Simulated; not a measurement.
# Tm2Ga6, r2SCAN: a self-consistent calculation at fixed positions

Program: an electronic-structure code (development build), plane waves with its own PAW datasets. The cell matches entry 4001870 of the Crystallography Open Database, at 0.994 times its volume per atom.

## Input

Lengths are in Å, energies in eV and positions fractional. Keys for the starting density, mixing and convergence are left out.

```yaml
crystal:
  lattice:
    - [4.19384356, 4.19384356, 0.0]
    - [4.19384356, -4.19384356, 0.0]
    - [0.0, 0.0, 4.19384356]
  atoms:
    - { symbol: Tm, position: [0.0, 0.0, 0.0], spin: 2.0 }
    - { symbol: Tm, position: [0.5, 0.5, 0.0], spin: -2.0 }
    - { symbol: Ga, position: [0.25, 0.75, 0.5], spin: 0.0 }
    - { symbol: Ga, position: [0.75, 0.25, 0.5], spin: 0.0 }
    - { symbol: Ga, position: [0.25, 0.25, 0.5], spin: 0.0 }
    - { symbol: Ga, position: [0.75, 0.75, 0.5], spin: 0.0 }
    - { symbol: Ga, position: [0.0, 0.5, 0.0], spin: 0.0 }
    - { symbol: Ga, position: [0.5, 0.0, 0.0], spin: 0.0 }
kpoints:
  mp_grid: { grid: [3, 3, 4], shift: [0.0, 0.0, 0.0] }
magnetization:
  spin_polarized: true
scf:
  occupations: { method: fermi_dirac, width: 0.0167 }
hamiltonian:
  pseudopotentials: { kind: paw }
  xc: r2scan
basis:
  ecutwfc: 500
```

## Result

- Free energy: -48591.3054 eV per cell, -6073.9132 eV per atom (its zero depends on the PAW datasets)
- Energy extrapolated to zero smearing: -48591.3028 eV per cell
- Valence electrons: 124
- k-points at the start of the run: 19 (the crystal's symmetry wasn't imposed)
- Spin: collinear
- Total spin moment of the cell: about 0.0 μB

Electrons near each atom are the smooth valence density's integral over a sphere (radii in Å: Tm 1.40, Ga 1.40). The spheres may overlap, only waves up to 11 Å⁻¹ are summed, and the values aren't ionic charges. The spin moments are the program's own, from other spheres that don't overlap.

| Atom | Electrons | Spin moment, μB |
|---|---|---|
| Tm 1 | 20.92 | 1.61 |
| Tm 2 | 20.92 | -1.61 |
| Ga 3 | 12.01 | 0.00 |
| Ga 4 | 12.01 | 0.00 |
| Ga 5 | 12.00 | 0.00 |
| Ga 6 | 12.00 | 0.00 |
| Ga 7 | 11.99 | 0.00 |
| Ga 8 | 11.99 | 0.00 |

Long-wave Fourier components of the smooth valence density, as its integral over the cell times exp(-iG·r), in electrons:

| h k l | d, Å | Re | Im |
|---|---|---|---|
| 0 0 1 | 4.194 | 15.7 | 0.00 |
| 1 1 0 | 4.194 | 15.8 | 0.00 |
| 1 -1 0 | 4.194 | 15.8 | 0.00 |
| 0 2 0 | 2.966 | 12.9 | 0.00 |
| 1 1 1 | 2.966 | 13.0 | 0.00 |
| 1 1 -1 | 2.966 | 13.0 | 0.00 |
| 1 -1 1 | 2.966 | 13.0 | 0.00 |
| 1 -1 -1 | 2.966 | 13.0 | 0.00 |
| 2 0 0 | 2.966 | 12.9 | 0.00 |
| 0 2 1 | 2.421 | 74.8 | 0.00 |
| 0 2 -1 | 2.421 | 74.8 | 0.00 |
| 2 0 1 | 2.421 | 74.8 | 0.00 |
| 2 0 -1 | 2.421 | 74.8 | 0.00 |
| 0 0 2 | 2.097 | 67.0 | 0.00 |

This state isn't known to be the ground state. An open f shell has many self-consistent states, and a run often ends in a higher one.
